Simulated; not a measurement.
# O6Ti2Au2, PBE +U: a self-consistent calculation at fixed positions

Program: an electronic-structure code (development build), plane waves with its own PAW datasets. The cell is a known structure type with other elements put in, at an estimated volume. It was generated, and needn't be a real material.

## Input

Lengths are in Å, energies in eV and positions fractional. Keys for the starting density, mixing and convergence are left out.

```yaml
crystal:
  lattice:
    - [1.582272, 2.740571, 0.0]
    - [-1.582272, 2.740571, 0.0]
    - [0.0, 0.0, 11.509951]
  atoms:
    - { symbol: O, position: [0.3333, 0.3334, 0.0861] }
    - { symbol: O, position: [0.6666, 0.6667, 0.5861] }
    - { symbol: O, position: [0.3333, 0.3334, 0.4139] }
    - { symbol: O, position: [0.6667, 0.6667, 0.9139] }
    - { symbol: O, position: [0.0, 0.0, 0.25] }
    - { symbol: O, position: [0.0, 0.0, 0.75] }
    - { symbol: Ti, position: [0.3333, 0.3334, 0.25], spin: 1.0 }
    - { symbol: Ti, position: [0.6666, 0.6667, 0.75], spin: 1.0 }
    - { symbol: Au, position: [0.0, 0.0, 0.0] }
    - { symbol: Au, position: [0.0, 0.0, 0.5] }
kpoints:
  mp_grid: { grid: [7, 7, 2], shift: [0.0, 0.0, 0.0] }
magnetization:
  spin_polarized: true
scf:
  occupations: { method: fermi_dirac }
hamiltonian:
  pseudopotentials: { kind: paw }
  xc: pbe
  hubbard:
    projectors: all-electron-ortho-atomic
    sites:
      - { species: Ti, l: d, u_eff: 6.43 }
      - { species: O, l: p, u_eff: 0.0 }
    v: [{ species: [Ti, O], l: [d, p], v: 1.26, r_cut: 2.192 }]
basis:
  ecutwfc: 420
```

## Result

- Free energy: -34688.7352 eV per cell, -3468.8735 eV per atom (its zero depends on the PAW datasets)
- Energy extrapolated to zero smearing: -34688.6137 eV per cell
- Valence electrons: 98
- k-points at the start of the run: 50
- Spin: collinear
- Total spin moment of the cell: about 0.0 μB

Electrons near each atom are the smooth valence density's integral over a sphere (radii in Å: O 0.95, Ti 1.40, Au 1.40). The spheres may overlap, only waves up to 11 Å⁻¹ are summed, and the values aren't ionic charges. The spin moments are the program's own, from other spheres that don't overlap.

| Atom | Electrons | Spin moment, μB |
|---|---|---|
| O 1 | 5.81 | 0.04 |
| O 2 | 5.81 | -0.04 |
| O 3 | 5.81 | 0.04 |
| O 4 | 5.81 | -0.04 |
| O 5 | 5.98 | 0.03 |
| O 6 | 5.98 | -0.03 |
| Ti 7 | 12.75 | -0.17 |
| Ti 8 | 12.75 | 0.17 |
| Au 9 | 18.39 | 0.00 |
| Au 10 | 18.39 | 0.00 |

Long-wave Fourier components of the smooth valence density, as its integral over the cell times exp(-iG·r), in electrons:

| h k l | d, Å | Re | Im |
|---|---|---|---|
| 0 0 2 | 5.755 | 12.0 | 0.00 |
| 0 0 4 | 2.877 | 35.2 | 0.00 |
| 0 1 0 | 2.741 | 15.1 | 0.00 |
| 1 0 0 | 2.741 | 15.1 | 0.00 |
| 1 1 0 | 2.741 | 15.1 | 0.00 |
| 0 1 1 | 2.666 | -18.9 | 0.01 |
| 0 1 -1 | 2.666 | 18.9 | -0.01 |
| 1 0 1 | 2.666 | -18.9 | 0.00 |
| 1 0 -1 | 2.666 | 18.9 | 0.01 |
| 1 1 1 | 2.666 | 18.9 | 0.00 |
| 1 1 -1 | 2.666 | -18.9 | 0.00 |
| 0 1 2 | 2.474 | 13.9 | 0.00 |
| 0 1 -2 | 2.474 | 13.9 | 0.00 |
| 1 0 2 | 2.474 | 13.9 | 0.00 |

This state isn't known to be the ground state.
